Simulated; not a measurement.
# LaTl, PBE: a self-consistent calculation at fixed positions

Program: an electronic-structure code (development build), plane waves with its own PAW datasets. The cell is a known structure type with other elements put in, at an estimated volume. It was generated, and needn't be a real material.

## Input

Lengths are in Å, energies in eV and positions fractional. Keys for the starting density, mixing and convergence are left out.

```yaml
crystal:
  lattice:
    - [0.0, 3.194849, 3.194849]
    - [3.194849, 0.0, 3.194849]
    - [3.194849, 3.194849, 0.0]
  atoms:
    - { symbol: La, position: [0.0, 0.0, 0.0] }
    - { symbol: Tl, position: [0.5, 0.5, 0.5] }
kpoints:
  mp_grid: { grid: [5, 5, 5], shift: [0.0, 0.0, 0.0] }
magnetization:
  spin_polarized: false
scf:
  occupations: { method: fermi_dirac }
  lower_state_search: "off"
hamiltonian:
  pseudopotentials: { kind: paw }
  xc: pbe
basis:
  ecutwfc: 420
```

## Result

- Free energy: -17694.4609 eV per cell, -8847.2305 eV per atom (its zero depends on the PAW datasets)
- Energy extrapolated to zero smearing: -17694.3931 eV per cell
- Valence electrons: 24
- k-points at the start of the run: 10
- Spin: not polarised

Electrons near each atom are the smooth valence density's integral over a sphere (radii in Å: La 1.40, Tl 1.40). The spheres may overlap, only waves up to 11 Å⁻¹ are summed, and the values aren't ionic charges.

| Atom | Electrons |
|---|---|
| La 1 | 8.22 |
| Tl 2 | 11.46 |

Long-wave Fourier components of the smooth valence density, as its integral over the cell times exp(-iG·r), in electrons:

| h k l | d, Å | Re | Im |
|---|---|---|---|
| 0 0 1 | 3.689 | -3.02 | 0.00 |
| 0 1 0 | 3.689 | -3.02 | 0.00 |
| 1 0 0 | 3.689 | -3.02 | 0.00 |
| 1 1 1 | 3.689 | -3.02 | 0.00 |
| 0 1 1 | 3.195 | 11.7 | 0.00 |
| 1 0 1 | 3.195 | 11.7 | 0.00 |
| 1 1 0 | 3.195 | 11.7 | 0.00 |
| 0 1 -1 | 2.259 | 6.83 | 0.00 |
| 1 0 -1 | 2.259 | 6.83 | 0.00 |
| 1 1 2 | 2.259 | 6.83 | 0.00 |
| 1 -1 0 | 2.259 | 6.83 | 0.00 |
| 1 2 1 | 2.259 | 6.83 | 0.00 |
| 2 1 1 | 2.259 | 6.83 | 0.00 |
| 0 1 2 | 1.927 | -2.23 | 0.00 |

This state isn't known to be the ground state.
